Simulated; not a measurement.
# In2Br6, r2SCAN: a self-consistent calculation at fixed positions

Program: an electronic-structure code (development build), plane waves with its own PAW datasets. The cell is strained, with displaced atoms. It was generated, and needn't be a real material.

## Input

Lengths are in Å, energies in eV and positions fractional. Keys for the starting density, mixing and convergence are left out.

```yaml
crystal:
  lattice:
    - [6.641931, -0.023693, 0.034118]
    - [3.341715, -5.730313, 0.030873]
    - [2.12488, 0.007191, -6.130975]
  atoms:
    - { symbol: In, position: [0.166883, 0.665266, 0.000464] }
    - { symbol: In, position: [0.828538, 0.33671, 0.994611] }
    - { symbol: Br, position: [0.240085, 0.993044, 0.755472] }
    - { symbol: Br, position: [0.771498, 0.994414, 0.247725] }
    - { symbol: Br, position: [0.928189, 0.642744, 0.760529] }
    - { symbol: Br, position: [0.414975, 0.654105, 0.242316] }
    - { symbol: Br, position: [0.064185, 0.348756, 0.243165] }
    - { symbol: Br, position: [0.580405, 0.352568, 0.751426] }
kpoints:
  mp_grid: { grid: [4, 3, 3], shift: [0.5, 0.5, 0.0] }
magnetization:
  spin_polarized: false
scf:
  occupations: { method: gaussian, width: 0.0927 }
  lower_state_search: "off"
hamiltonian:
  pseudopotentials: { kind: paw }
  xc: r2scan
basis:
  ecutwfc: 500
```

## Result

- Free energy: -27988.6144 eV per cell, -3498.5768 eV per atom (its zero depends on the PAW datasets)
- Energy extrapolated to zero smearing: -27988.6144 eV per cell
- Valence electrons: 68
- k-points at the start of the run: 18
- Spin: not polarised

Electrons near each atom are the smooth valence density's integral over a sphere (radii in Å: In 1.40, Br 1.40). The spheres may overlap, only waves up to 11 Å⁻¹ are summed, and the values aren't ionic charges.

| Atom | Electrons |
|---|---|
| In 1 | 11.43 |
| In 2 | 11.42 |
| Br 3 | 6.13 |
| Br 4 | 6.13 |
| Br 5 | 6.17 |
| Br 6 | 6.16 |
| Br 7 | 6.15 |
| Br 8 | 6.16 |

Long-wave Fourier components of the smooth valence density, as the integral over the cell of the density times exp(-iG·r), in electrons:

| h k l | d, Å | Re | Im |
|---|---|---|---|
| 0 0 1 | 6.142 | 23.2 | 0.31 |
| 0 1 0 | 5.718 | -13.0 | 0.46 |
| 1 1 0 | 5.529 | 12.0 | -0.47 |
| 1 0 0 | 5.490 | 11.7 | 0.19 |
| 1 1 1 | 4.842 | 11.2 | -0.07 |
| 1 0 1 | 4.831 | 10.5 | -0.41 |
| 0 1 -1 | 4.195 | -10.2 | 0.78 |
| 0 1 1 | 4.175 | -9.36 | -0.19 |
| 1 1 -1 | 3.632 | 7.32 | -0.05 |
| 1 0 -1 | 3.615 | 8.11 | 0.30 |
| 1 2 0 | 3.272 | -15.6 | 0.13 |
| 2 1 1 | 3.256 | 15.5 | 0.47 |
| 1 -1 0 | 3.248 | -16.0 | -0.35 |
| 2 1 0 | 3.143 | -2.94 | 0.02 |

This state isn't known to be the ground state.
